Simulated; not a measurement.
# PSm, a composed functional: a self-consistent calculation at fixed positions

Program: an electronic-structure code (development build), plane waves with its own PAW datasets. The cell is a known structure type with other elements put in, at an estimated volume. It was generated, and needn't be a real material.

## Input

Lengths are in Å, energies in eV and positions fractional. Keys for the starting density, mixing and convergence are left out.

```yaml
crystal:
  lattice:
    - [0.0, 2.900075, 2.900075]
    - [2.900075, 0.0, 2.900075]
    - [2.900075, 2.900075, 0.0]
  atoms:
    - { symbol: P, position: [0.0, 0.0, 0.0] }
    - { symbol: Sm, position: [0.5, 0.5, 0.5] }
kpoints:
  mp_grid: { grid: [3, 3, 3], shift: [0, 0, 0] }
magnetization:
  spin_polarized: false
scf:
  occupations: { method: fermi_dirac }
hamiltonian:
  pseudopotentials: { kind: paw }
  xc: { preset: r2scan0, exx: 0.182 }
basis:
  ecutwfc: 500
```

## Result

The hybrid ran on the mesh above. Its free energy and density were then corrected to a 5×5×5 mesh, by adding the change that an r2SCAN run showed between the two meshes.

- Free energy: -9012.5602 eV per cell, -4506.2801 eV per atom (its zero depends on the PAW datasets)
- Valence electrons: 21
- Spin: not polarised

Electrons near each atom are the smooth valence density's integral over a sphere (radii in Å: P 1.39, Sm 1.40). The spheres may overlap, only waves up to 11 Å⁻¹ are summed, and the values aren't ionic charges.

| Atom | Electrons |
|---|---|
| P 1 | 4.60 |
| Sm 2 | 13.66 |

Long-wave Fourier components of the smooth valence density, as its integral over the cell times exp(-iG·r), in electrons:

| h k l | d, Å | Re | Im |
|---|---|---|---|
| 0 0 1 | 3.349 | -7.23 | 0.00 |
| 0 1 0 | 3.349 | -7.23 | 0.00 |
| 1 0 0 | 3.349 | -7.25 | 0.00 |
| 1 1 1 | 3.349 | -7.25 | 0.00 |
| 0 1 1 | 2.900 | 10.0 | 0.00 |
| 1 0 1 | 2.900 | 10.1 | 0.00 |
| 1 1 0 | 2.900 | 10.1 | 0.00 |
| 0 1 -1 | 2.051 | 5.70 | 0.00 |
| 1 0 -1 | 2.051 | 5.66 | 0.00 |
| 1 1 2 | 2.051 | 5.66 | 0.00 |
| 1 2 1 | 2.051 | 5.66 | 0.00 |
| 1 -1 0 | 2.051 | 5.66 | 0.00 |
| 2 1 1 | 2.051 | 5.67 | 0.00 |
| 0 1 2 | 1.749 | -3.97 | 0.00 |

A later search on this cell and these settings reached a lower state, so the state above isn't the ground state.
